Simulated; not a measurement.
# OCdCa3, revPBE: a self-consistent calculation at fixed positions

Program: an electronic-structure code (development build), plane waves with its own PAW datasets. The cell is a known structure type with other elements put in, at an estimated volume. It was generated, and needn't be a real material.

## Input

Lengths are in Å, energies in eV and positions fractional. Keys for the starting density, mixing and convergence are left out.

```yaml
crystal:
  lattice:
    - [4.802792, 0.0, 0.0]
    - [0.0, 4.802792, 0.0]
    - [0.0, 0.0, 4.802792]
  atoms:
    - { symbol: O, position: [0.5, 0.5, 0.5] }
    - { symbol: Cd, position: [0.0, 0.0, 0.0] }
    - { symbol: Ca, position: [0.0, 0.5, 0.5] }
    - { symbol: Ca, position: [0.5, 0.0, 0.5] }
    - { symbol: Ca, position: [0.5, 0.5, 0.0] }
kpoints:
  mp_grid: { grid: [4, 4, 4], shift: [0.5, 0.5, 0.5] }
magnetization:
  spin_polarized: false
scf:
  occupations: { method: fermi_dirac }
  lower_state_search: "off"
hamiltonian:
  pseudopotentials: { kind: paw }
  xc: revpbe
basis:
  ecutwfc: 420
```

## Result

- Free energy: -14292.5825 eV per cell, -2858.5165 eV per atom (its zero depends on the PAW datasets)
- Energy extrapolated to zero smearing: -14292.4942 eV per cell
- Valence electrons: 56
- k-points at the start of the run: 4
- Spin: not polarised

Electrons near each atom are the smooth valence density's integral over a sphere (radii in Å: O 0.95, Cd 1.40, Ca 1.40). The spheres may overlap, only waves up to 11 Å⁻¹ are summed, and the values aren't ionic charges.

| Atom | Electrons |
|---|---|
| O 1 | 5.67 |
| Cd 2 | 18.79 |
| Ca 3 | 8.53 |
| Ca 4 | 8.53 |
| Ca 5 | 8.53 |

Long-wave Fourier components of the smooth valence density, as its integral over the cell times exp(-iG·r), in electrons:

| h k l | d, Å | Re | Im |
|---|---|---|---|
| 0 0 1 | 4.803 | 3.97 | 0.00 |
| 0 1 0 | 4.803 | 3.97 | 0.00 |
| 1 0 0 | 4.803 | 3.97 | 0.00 |
| 0 1 1 | 3.396 | 13.2 | 0.00 |
| 0 1 -1 | 3.396 | 13.2 | 0.00 |
| 1 0 1 | 3.396 | 13.2 | 0.00 |
| 1 0 -1 | 3.396 | 13.2 | 0.00 |
| 1 1 0 | 3.396 | 13.2 | 0.00 |
| 1 -1 0 | 3.396 | 13.2 | 0.00 |
| 1 1 1 | 2.773 | 24.0 | 0.00 |
| 1 1 -1 | 2.773 | 24.0 | 0.00 |
| 1 -1 1 | 2.773 | 24.0 | 0.00 |
| 1 -1 -1 | 2.773 | 24.0 | 0.00 |
| 0 0 2 | 2.401 | 28.8 | 0.00 |

This state isn't known to be the ground state.
